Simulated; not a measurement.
# Ru2Se2, a composed functional: a self-consistent calculation at fixed positions

Program: an electronic-structure code (development build), plane waves with its own PAW datasets. The cell is a known structure type with other elements put in, then strained and with its atoms displaced. It was generated, and needn't be a real material.

## Input

Lengths are in Å, energies in eV and positions fractional. Keys for the starting density, mixing and convergence are left out.

```yaml
crystal:
  lattice:
    - [3.611949, -0.002551, 0.000401]
    - [-1.808184, 3.133002, 0.000657]
    - [0.000615, 0.001517, 5.539345]
  atoms:
    - { symbol: Ru, position: [0.044347, 0.045564, 0.969228], spin: 2.0 }
    - { symbol: Ru, position: [0.976294, 0.010635, 0.482199], spin: -2.0 }
    - { symbol: Se, position: [0.316298, 0.652796, 0.23082] }
    - { symbol: Se, position: [0.650409, 0.304703, 0.779006] }
kpoints:
  mp_grid: { grid: [6, 6, 3], shift: [0, 0, 0] }
magnetization:
  spin_polarized: true
scf:
  occupations: { method: gaussian, width: 0.0975 }
hamiltonian:
  pseudopotentials: { kind: paw }
  xc:
    exchange: pbe
    correlation: pbe
    exx: { coeff: 0.447, omega: 0.232 }
basis:
  ecutwfc: 420
```

## Result

- Free energy: -22707.2426 eV per cell, -5676.8106 eV per atom (its zero depends on the PAW datasets)
- Energy extrapolated to zero smearing: -22707.2416 eV per cell
- Valence electrons: 64
- k-points at the start of the run: 56
- Spin: collinear
- Total spin moment of the cell: about 0.1 μB

Electrons near each atom are the smooth valence density's integral over a sphere (radii in Å: Ru 1.40, Se 1.40). The spheres may overlap, only waves up to 11 Å⁻¹ are summed, and the values aren't ionic charges. The spin moments are the program's own, from other spheres that don't overlap.

| Atom | Electrons | Spin moment, μB |
|---|---|---|
| Ru 1 | 15.82 | 0.02 |
| Ru 2 | 15.26 | 0.01 |
| Se 3 | 15.50 | 0.01 |
| Se 4 | 15.76 | 0.01 |

Long-wave Fourier components of the smooth valence density, as its integral over the cell times exp(-iG·r), in electrons:

| h k l | d, Å | Re | Im |
|---|---|---|---|
| 0 0 1 | 5.539 | 4.05 | 0.97 |
| 0 1 0 | 3.132 | 9.50 | -4.92 |
| 1 -1 0 | 3.131 | 7.81 | 2.60 |
| 1 0 0 | 3.127 | 8.57 | -2.47 |
| 0 0 2 | 2.770 | -2.50 | 6.71 |
| 0 1 1 | 2.727 | 16.3 | 0.46 |
| 1 -1 -1 | 2.726 | -18.6 | -2.62 |
| 0 1 -1 | 2.726 | -19.8 | -5.70 |
| 1 -1 1 | 2.725 | 15.5 | -2.01 |
| 1 0 1 | 2.724 | -18.5 | -4.46 |
| 1 0 -1 | 2.723 | 14.8 | -2.27 |
| 0 1 2 | 2.075 | 23.5 | 2.37 |
| 1 -1 -2 | 2.075 | 16.1 | -2.21 |
| 1 -1 2 | 2.074 | 23.5 | 3.91 |

This state isn't known to be the ground state.
